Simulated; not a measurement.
# SrB2Au2, a composed functional: a self-consistent calculation at fixed positions

Program: an electronic-structure code (development build), plane waves with its own PAW datasets. The cell is a known structure type with other elements put in, at an estimated volume. It was generated, and needn't be a real material.

## Input

Lengths are in Å, energies in eV and positions fractional. Keys for the starting density, mixing and convergence are left out.

```yaml
crystal:
  lattice:
    - [0.0, 4.159688, 0.0]
    - [4.159688, 0.0, 0.0]
    - [2.079844, 2.079844, -4.773034]
  atoms:
    - { symbol: Sr, position: [0.0, 0.0, 0.0] }
    - { symbol: B, position: [0.381, 0.381, 0.238] }
    - { symbol: B, position: [0.619, 0.619, 0.762] }
    - { symbol: Au, position: [0.75, 0.25, 0.5] }
    - { symbol: Au, position: [0.25, 0.75, 0.5] }
kpoints:
  mp_grid: { grid: [5, 5, 4], shift: [0.0, 0.0, 0.5] }
magnetization:
  spin_polarized: false
scf:
  occupations: { method: fermi_dirac }
  lower_state_search: "off"
hamiltonian:
  pseudopotentials: { kind: paw }
  xc: { exchange: { pbe: 0.81, rpbe: 0.19 }, correlation: lyp }
basis:
  ecutwfc: 420
```

## Result

- Free energy: -30130.1471 eV per cell, -6026.0294 eV per atom (its zero depends on the PAW datasets)
- Energy extrapolated to zero smearing: -30130.1115 eV per cell
- Valence electrons: 54
- k-points at the start of the run: 30
- Spin: not polarised

Electrons near each atom are the smooth valence density's integral over a sphere (radii in Å: Sr 1.40, B 1.15, Au 1.40). The spheres may overlap, only waves up to 11 Å⁻¹ are summed, and the values aren't ionic charges.

| Atom | Electrons |
|---|---|
| Sr 1 | 8.14 |
| B 2 | 2.47 |
| B 3 | 2.47 |
| Au 4 | 17.99 |
| Au 5 | 17.99 |

Long-wave Fourier components of the smooth valence density, as its integral over the cell times exp(-iG·r), in electrons:

| h k l | d, Å | Re | Im |
|---|---|---|---|
| 0 0 1 | 4.773 | -23.6 | 0.00 |
| 0 1 0 | 3.813 | 3.23 | 0.00 |
| 0 1 1 | 3.813 | 3.23 | 0.00 |
| 1 0 0 | 3.813 | 3.23 | 0.00 |
| 1 0 1 | 3.813 | 3.23 | 0.00 |
| 1 1 1 | 2.941 | -15.9 | 0.00 |
| 1 -1 0 | 2.941 | -15.9 | 0.00 |
| 0 1 2 | 2.527 | 4.77 | 0.00 |
| 0 1 -1 | 2.527 | 4.77 | 0.00 |
| 1 0 2 | 2.527 | 4.77 | 0.00 |
| 1 0 -1 | 2.527 | 4.77 | 0.00 |
| 1 1 0 | 2.504 | 23.2 | 0.00 |
| 1 1 2 | 2.504 | 23.2 | 0.00 |
| 1 -1 1 | 2.504 | 23.2 | 0.00 |

This state isn't known to be the ground state.
